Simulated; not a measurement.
# V2F6, r2SCAN: a self-consistent calculation at fixed positions

Program: an electronic-structure code (development build), plane waves with its own PAW datasets. The cell is a slab in vacuum. It was generated, and needn't be a real material.

## Input

Lengths are in Å, energies in eV and positions fractional. Keys for the starting density, mixing and convergence are left out.

```yaml
crystal:
  lattice:
    - [5.262526, 0.0, 0.0]
    - [-2.446311, 4.889313, 0.0]
    - [0.0, 0.0, 17.023121]
  atoms:
    - { symbol: V, position: [0.267772, 0.7782, 0.174703], spin: 2.0 }
    - { symbol: V, position: [0.584896, 0.432531, 0.050341], spin: 2.0 }
    - { symbol: F, position: [0.918346, 0.496933, 0.117036] }
    - { symbol: F, position: [0.090558, 0.966437, 0.216993] }
    - { symbol: F, position: [0.780169, 0.85257, 0.00481] }
    - { symbol: F, position: [0.61398, 0.019036, 0.234123] }
    - { symbol: F, position: [0.464546, 0.575343, 0.141176] }
    - { symbol: F, position: [0.417441, 0.058974, 0.088883] }
kpoints:
  mp_grid: { grid: [4, 4, 1], shift: [0.5, 0.5, 0.0] }
magnetization:
  spin_polarized: true
scf:
  occupations: { method: fermi_dirac }
hamiltonian:
  pseudopotentials: { kind: paw }
  xc: r2scan
basis:
  ecutwfc: 500
```

## Result

- Free energy: -10695.7796 eV per cell, -1336.9724 eV per atom (its zero depends on the PAW datasets)
- Energy extrapolated to zero smearing: -10695.7238 eV per cell
- Valence electrons: 68
- k-points at the start of the run: 8
- Spin: collinear
- Total spin moment of the cell: about 4.0 μB

Electrons near each atom are the smooth valence density's integral over a sphere (radii in Å: V 1.40, F 0.96). The spheres may overlap, only waves up to 11 Å⁻¹ are summed, and the values aren't ionic charges. The spin moments are the program's own, from other spheres that don't overlap.

| Atom | Electrons | Spin moment, μB |
|---|---|---|
| V 1 | 12.50 | 1.23 |
| V 2 | 11.98 | 1.85 |
| F 3 | 6.73 | 0.01 |
| F 4 | 6.68 | -0.04 |
| F 5 | 6.64 | -0.03 |
| F 6 | 6.64 | -0.01 |
| F 7 | 6.76 | -0.01 |
| F 8 | 6.74 | 0.00 |

Long-wave Fourier components of the smooth valence density, as its integral over the cell times exp(-iG·r), in electrons:

| h k l | d, Å | Re | Im |
|---|---|---|---|
| 0 0 1 | 17.023 | 42.3 | -43.0 |
| 0 0 2 | 8.512 | -1.27 | -40.9 |
| 0 0 3 | 5.674 | -14.1 | -11.1 |
| 0 1 0 | 4.889 | 3.31 | 12.3 |
| 1 0 0 | 4.706 | -14.4 | 1.08 |
| 0 1 1 | 4.699 | 3.84 | 0.03 |
| 0 1 -1 | 4.699 | -14.4 | 11.9 |
| 1 -1 0 | 4.560 | -3.79 | -10.8 |
| 1 0 1 | 4.536 | -18.1 | 12.6 |
| 1 0 -1 | 4.536 | -4.55 | -2.08 |
| 1 -1 1 | 4.405 | -2.69 | 0.13 |
| 1 -1 -1 | 4.405 | 8.10 | -19.2 |
| 0 0 4 | 4.256 | 0.24 | 2.37 |
| 0 1 2 | 4.240 | -6.44 | 0.85 |

This state isn't known to be the ground state.
